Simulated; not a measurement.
# Lu2Co4, HSE06: a self-consistent calculation at fixed positions

Program: an electronic-structure code (development build), plane waves with its own PAW datasets. The cell is a known structure type with other elements put in, at an estimated volume. It was generated, and needn't be a real material.

## Input

Lengths are in Å, energies in eV and positions fractional. Keys for the starting density, mixing and convergence are left out.

```yaml
crystal:
  lattice:
    - [0.0, 3.54209851, 3.54209851]
    - [3.54209851, 0.0, 3.54209851]
    - [3.54209851, 3.54209851, 0.0]
  atoms:
    - { symbol: Lu, position: [0.0, 0.0, 0.0] }
    - { symbol: Lu, position: [0.25, 0.25, 0.25] }
    - { symbol: Co, position: [0.625, 0.625, 0.625], spin: 3.0 }
    - { symbol: Co, position: [0.125, 0.625, 0.625], spin: -3.0 }
    - { symbol: Co, position: [0.625, 0.625, 0.125], spin: 3.0 }
    - { symbol: Co, position: [0.625, 0.125, 0.625], spin: -3.0 }
kpoints:
  mp_grid: { grid: [5, 5, 5], shift: [0, 0, 0] }
magnetization:
  spin_polarized: true
scf:
  occupations: { method: fermi_dirac, width: 0.036 }
hamiltonian:
  pseudopotentials: { kind: paw }
  xc: hse06
basis:
  ecutwfc: 420
```

## Result

- Free energy: -49961.8283 eV per cell, -8326.9714 eV per atom (its zero depends on the PAW datasets)
- Energy extrapolated to zero smearing: -49961.8264 eV per cell
- Valence electrons: 118
- k-points at the start of the run: 27
- Spin: collinear
- Total spin moment of the cell: about 4.4 μB

Electrons near each atom are the smooth valence density's integral over a sphere (radii in Å: Lu 1.40, Co 1.39). The spheres may overlap, only waves up to 11 Å⁻¹ are summed, and the values aren't ionic charges. The spin moments are the program's own, from other spheres that don't overlap.

| Atom | Electrons | Spin moment, μB |
|---|---|---|
| Lu 1 | 22.95 | -0.37 |
| Lu 2 | 22.95 | -0.37 |
| Co 3 | 16.81 | 1.85 |
| Co 4 | 16.83 | 1.65 |
| Co 5 | 16.83 | 1.65 |
| Co 6 | 16.83 | 1.61 |

Long-wave Fourier components of the smooth valence density, as its integral over the cell times exp(-iG·r), in electrons:

| h k l | d, Å | Re | Im |
|---|---|---|---|
| 0 1 0 | 4.090 | -0.32 | 0.32 |
| 1 0 0 | 4.090 | -0.33 | 0.33 |
| 1 1 1 | 4.090 | -0.33 | -0.33 |
| 0 0 1 | 4.090 | -0.33 | 0.33 |
| 0 1 1 | 3.542 | 0.00 | 0.06 |
| 1 0 1 | 3.542 | 0.00 | 0.06 |
| 1 1 0 | 3.542 | 0.00 | 0.06 |
| 0 1 -1 | 2.505 | 30.5 | 0.00 |
| 1 0 -1 | 2.505 | 30.5 | 0.00 |
| 1 1 2 | 2.505 | 30.5 | 0.00 |
| 1 2 1 | 2.505 | 30.5 | 0.00 |
| 1 -1 0 | 2.505 | 30.5 | 0.00 |
| 2 1 1 | 2.505 | 30.5 | 0.00 |
| 0 1 2 | 2.136 | 27.6 | 27.6 |

This state isn't known to be the ground state.
